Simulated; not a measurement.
# Re4N8, a composed functional: a self-consistent calculation at fixed positions

Program: an electronic-structure code (development build), plane waves with its own PAW datasets. The cell is strained, with displaced atoms. It was generated, and needn't be a real material.

## Input

Lengths are in Å, energies in eV and positions fractional. Keys for the starting density, mixing and convergence are left out.

```yaml
crystal:
  lattice:
    - [3.723141, 0.019676, 0.00357]
    - [0.034772, 6.558382, 0.007391]
    - [-1.856153, -0.004522, 4.719512]
  atoms:
    - { symbol: Re, position: [0.322012, 0.355314, 0.208117] }
    - { symbol: Re, position: [0.57065, 0.828925, 0.268789] }
    - { symbol: Re, position: [0.687298, 0.665235, 0.769285] }
    - { symbol: Re, position: [0.37177, 0.136116, 0.722173] }
    - { symbol: "N", position: [0.195937, 0.061399, 0.015048] }
    - { symbol: "N", position: [0.802114, 0.545462, 0.463088] }
    - { symbol: "N", position: [0.78299, 0.977381, 0.954892] }
    - { symbol: "N", position: [0.132382, 0.423885, 0.502074] }
    - { symbol: "N", position: [0.241801, 0.638286, 0.032911] }
    - { symbol: "N", position: [0.761147, 0.141201, 0.486183] }
    - { symbol: "N", position: [0.756005, 0.370395, 0.973346] }
    - { symbol: "N", position: [0.222287, 0.857485, 0.505694] }
kpoints:
  mp_grid: { grid: [5, 3, 4], shift: [0.0, 0.5, 0.5] }
magnetization:
  spin_polarized: false
scf:
  occupations: { method: fermi_dirac }
  lower_state_search: "off"
hamiltonian:
  pseudopotentials: { kind: paw }
  xc: { exchange: { slater: 0.29, b88: 0.71 }, correlation: pbesol }
basis:
  ecutwfc: 420
```

## Result

- Free energy: -46277.4824 eV per cell, -3856.4569 eV per atom (its zero depends on the PAW datasets)
- Energy extrapolated to zero smearing: -46277.4307 eV per cell
- Valence electrons: 100
- k-points at the start of the run: 30
- Spin: not polarised

Electrons near each atom are the smooth valence density's integral over a sphere (radii in Å: Re 1.40, N 1.02). The spheres may overlap, only waves up to 11 Å⁻¹ are summed, and the values aren't ionic charges.

| Atom | Electrons |
|---|---|
| Re 1 | 14.22 |
| Re 2 | 14.21 |
| Re 3 | 14.06 |
| Re 4 | 14.46 |
| N 5 | 5.16 |
| N 6 | 5.33 |
| N 7 | 5.12 |
| N 8 | 5.20 |
| N 9 | 5.15 |
| N 10 | 4.81 |
| N 11 | 4.90 |
| N 12 | 4.90 |

Long-wave Fourier components of the smooth valence density, as the integral over the cell of the density times exp(-iG·r), in electrons:

| h k l | d, Å | Re | Im |
|---|---|---|---|
| 0 1 0 | 6.558 | 0.12 | 0.84 |
| 0 0 1 | 4.721 | 0.79 | -0.28 |
| 0 1 1 | 3.836 | 0.91 | 3.19 |
| 0 1 -1 | 3.828 | -0.47 | -4.99 |
| 1 0 0 | 3.466 | -15.7 | -1.50 |
| 1 0 -1 | 3.461 | 5.85 | -3.33 |
| 0 2 0 | 3.279 | -4.06 | -1.02 |
| 1 1 0 | 3.078 | -18.2 | -5.04 |
| 1 1 -1 | 3.072 | -2.99 | 5.31 |
| 1 -1 0 | 3.051 | 9.03 | 0.72 |
| 1 -1 -1 | 3.050 | -11.6 | -0.54 |
| 0 2 1 | 2.696 | 24.8 | 0.83 |
| 0 2 -1 | 2.690 | -22.5 | -1.80 |
| 1 0 1 | 2.406 | -6.29 | 0.67 |

This state isn't known to be the ground state.
